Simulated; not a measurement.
# CrP, r2SCAN: a self-consistent calculation at fixed positions

Program: an electronic-structure code (development build), plane waves with its own PAW datasets. The cell is a known structure type with other elements put in, at an estimated volume. It was generated, and needn't be a real material.

## Input

Lengths are in Å, energies in eV and positions fractional. Keys for the starting density, mixing and convergence are left out.

```yaml
crystal:
  lattice:
    - [0.0, 2.53989649, 2.53989649]
    - [2.53989649, 0.0, 2.53989649]
    - [2.53989649, 2.53989649, 0.0]
  atoms:
    - { symbol: Cr, position: [0.0, 0.0, 0.0], spin: 3.0 }
    - { symbol: P, position: [0.5, 0.5, 0.5] }
kpoints:
  mp_grid: { grid: [6, 6, 6], shift: [0.0, 0.0, 0.0] }
magnetization:
  spin_polarized: true
scf:
  occupations: { method: fermi_dirac }
hamiltonian:
  pseudopotentials: { kind: paw }
  xc: r2scan
basis:
  ecutwfc: 500
```

## Result

- Free energy: -4142.6335 eV per cell, -2071.3168 eV per atom (its zero depends on the PAW datasets)
- Energy extrapolated to zero smearing: -4142.6218 eV per cell
- Valence electrons: 19
- k-points at the start of the run: 16
- Spin: collinear
- Total spin moment of the cell: about 3.0 μB

Electrons near each atom are the smooth valence density's integral over a sphere (radii in Å: Cr 1.40, P 1.39). The spheres may overlap, only waves up to 11 Å⁻¹ are summed, and the values aren't ionic charges. The spin moments are the program's own, from other spheres that don't overlap.

| Atom | Electrons | Spin moment, μB |
|---|---|---|
| Cr 1 | 13.17 | 3.00 |
| P 2 | 4.66 | -0.22 |

Long-wave Fourier components of the smooth valence density, as the integral over the cell of the density times exp(-iG·r), in electrons:

| h k l | d, Å | Re | Im |
|---|---|---|---|
| 0 0 1 | 2.933 | 7.50 | 0.00 |
| 0 1 0 | 2.933 | 7.50 | 0.00 |
| 1 0 0 | 2.933 | 7.50 | 0.00 |
| 1 1 1 | 2.933 | 7.50 | 0.00 |
| 0 1 1 | 2.540 | 9.40 | 0.00 |
| 1 0 1 | 2.540 | 9.40 | 0.00 |
| 1 1 0 | 2.540 | 9.40 | 0.00 |
| 0 1 -1 | 1.796 | 5.92 | 0.00 |
| 1 0 -1 | 1.796 | 5.92 | 0.00 |
| 1 1 2 | 1.796 | 5.92 | 0.00 |
| 1 2 1 | 1.796 | 5.92 | 0.00 |
| 1 -1 0 | 1.796 | 5.92 | 0.00 |
| 2 1 1 | 1.796 | 5.92 | 0.00 |
| 0 1 2 | 1.532 | 4.89 | 0.00 |

This state isn't known to be the ground state.
